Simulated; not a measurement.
# Ru2LuSi2, PBE: a self-consistent calculation at fixed positions

Program: an electronic-structure code (development build), plane waves with its own PAW datasets. The cell is a known structure type with other elements put in, then strained and with its atoms displaced. It was generated, and needn't be a real material.

## Input

Lengths are in Å, energies in eV and positions fractional. Keys for the starting density, mixing and convergence are left out.

```yaml
crystal:
  lattice:
    - [-0.002536, 4.217754, 0.014037]
    - [4.178523, -0.002536, 0.003281]
    - [2.084182, 2.091299, -4.851097]
  atoms:
    - { symbol: Ru, position: [0.727197, 0.21197, 0.488807] }
    - { symbol: Ru, position: [0.250484, 0.759223, 0.497792] }
    - { symbol: Lu, position: [0.954272, 0.9914, 0.025177] }
    - { symbol: Si, position: [0.393737, 0.385399, 0.266941] }
    - { symbol: Si, position: [0.68115, 0.635157, 0.718722] }
kpoints:
  mp_grid: { grid: [5, 5, 4], shift: [0.0, 0.5, 0.0] }
magnetization:
  spin_polarized: false
scf:
  occupations: { method: fermi_dirac }
  lower_state_search: "off"
hamiltonian:
  pseudopotentials: { kind: paw }
  xc: pbe
basis:
  ecutwfc: 420
```

## Result

- Free energy: -27764.6419 eV per cell, -5552.9284 eV per atom (its zero depends on the PAW datasets)
- Energy extrapolated to zero smearing: -27764.5984 eV per cell
- Valence electrons: 65
- k-points at the start of the run: 51
- Spin: not polarised

Electrons near each atom are the smooth valence density's integral over a sphere (radii in Å: Ru 1.40, Lu 1.40, Si 1.40). The spheres may overlap, only waves up to 11 Å⁻¹ are summed, and the values aren't ionic charges.

| Atom | Electrons |
|---|---|
| Ru 1 | 15.55 |
| Ru 2 | 15.51 |
| Lu 3 | 22.77 |
| Si 4 | 4.04 |
| Si 5 | 4.01 |

Long-wave Fourier components of the smooth valence density, as its integral over the cell times exp(-iG·r), in electrons:

| h k l | d, Å | Re | Im |
|---|---|---|---|
| 0 0 1 | 4.860 | -6.11 | -4.48 |
| 1 0 0 | 3.879 | 14.7 | 5.97 |
| 1 0 1 | 3.860 | 19.2 | 3.27 |
| 0 1 0 | 3.841 | 20.2 | 1.53 |
| 0 1 1 | 3.837 | 13.0 | -2.53 |
| 1 -1 0 | 2.970 | -0.53 | 3.96 |
| 1 1 1 | 2.967 | 0.56 | -1.29 |
| 1 0 -1 | 2.578 | 15.8 | 6.39 |
| 0 1 -1 | 2.562 | 14.2 | 3.05 |
| 1 0 2 | 2.561 | 14.4 | -0.97 |
| 0 1 2 | 2.558 | 19.3 | -3.40 |
| 1 1 0 | 2.539 | 29.9 | 7.79 |
| 1 -1 -1 | 2.538 | 30.0 | 4.94 |
| 1 -1 1 | 2.530 | 31.3 | 1.55 |

This state isn't known to be the ground state.
